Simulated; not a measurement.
# Zr2EuIO4, PBE: a self-consistent calculation at fixed positions

Program: an electronic-structure code (development build), plane waves with its own PAW datasets. The cell is a known structure type with other elements put in, at an estimated volume. It was generated, and needn't be a real material.

## Input

Lengths are in Å, energies in eV and positions fractional. Keys for the starting density, mixing and convergence are left out.

```yaml
crystal:
  lattice:
    - [3.731627, 0.0, 0.0]
    - [0.0, 3.731627, 0.0]
    - [0.0, 0.0, 9.093474]
  atoms:
    - { symbol: Zr, position: [0.5, 0.5, 0.7392] }
    - { symbol: Zr, position: [0.5, 0.5, 0.2608] }
    - { symbol: Eu, position: [0.0, 0.0, 0.0] }
    - { symbol: I, position: [0.0, 0.0, 0.5] }
    - { symbol: O, position: [0.5, 0.0, 0.854] }
    - { symbol: O, position: [0.0, 0.5, 0.854] }
    - { symbol: O, position: [0.5, 0.0, 0.146] }
    - { symbol: O, position: [0.0, 0.5, 0.146] }
kpoints:
  mp_grid: { grid: [5, 5, 2], shift: [0.5, 0.5, 0.0] }
magnetization:
  spin_polarized: false
scf:
  occupations: { method: fermi_dirac }
  lower_state_search: "off"
hamiltonian:
  pseudopotentials: { kind: paw }
  xc: pbe
basis:
  ecutwfc: 420
```

## Result

- Free energy: -26920.8652 eV per cell, -3365.1082 eV per atom (its zero depends on the PAW datasets)
- Energy extrapolated to zero smearing: -26920.4903 eV per cell
- Valence electrons: 82
- k-points at the start of the run: 12
- Spin: not polarised

Electrons near each atom are the smooth valence density's integral over a sphere (radii in Å: Zr 1.40, Eu 1.40, I 1.40, O 0.95). The spheres may overlap, only waves up to 11 Å⁻¹ are summed, and the values aren't ionic charges.

| Atom | Electrons |
|---|---|
| Zr 1 | 10.15 |
| Zr 2 | 10.15 |
| Eu 3 | 15.12 |
| I 4 | 15.10 |
| O 5 | 5.76 |
| O 6 | 5.76 |
| O 7 | 5.76 |
| O 8 | 5.76 |

Long-wave Fourier components of the smooth valence density, as its integral over the cell times exp(-iG·r), in electrons:

| h k l | d, Å | Re | Im |
|---|---|---|---|
| 0 0 1 | 9.094 | 12.6 | 0.00 |
| 0 0 2 | 4.547 | 3.89 | 0.00 |
| 0 1 0 | 3.732 | 8.80 | 0.00 |
| 1 0 0 | 3.732 | 8.80 | 0.00 |
| 0 1 1 | 3.452 | 0.56 | 0.00 |
| 0 1 -1 | 3.452 | 0.56 | 0.00 |
| 1 0 1 | 3.452 | 0.56 | 0.00 |
| 1 0 -1 | 3.452 | 0.56 | 0.00 |
| 0 0 3 | 3.031 | -15.2 | 0.00 |
| 0 1 2 | 2.885 | 30.2 | 0.00 |
| 0 1 -2 | 2.885 | 30.2 | 0.00 |
| 1 0 2 | 2.885 | 30.2 | 0.00 |
| 1 0 -2 | 2.885 | 30.2 | 0.00 |
| 1 1 0 | 2.639 | 11.1 | 0.00 |

This state isn't known to be the ground state.
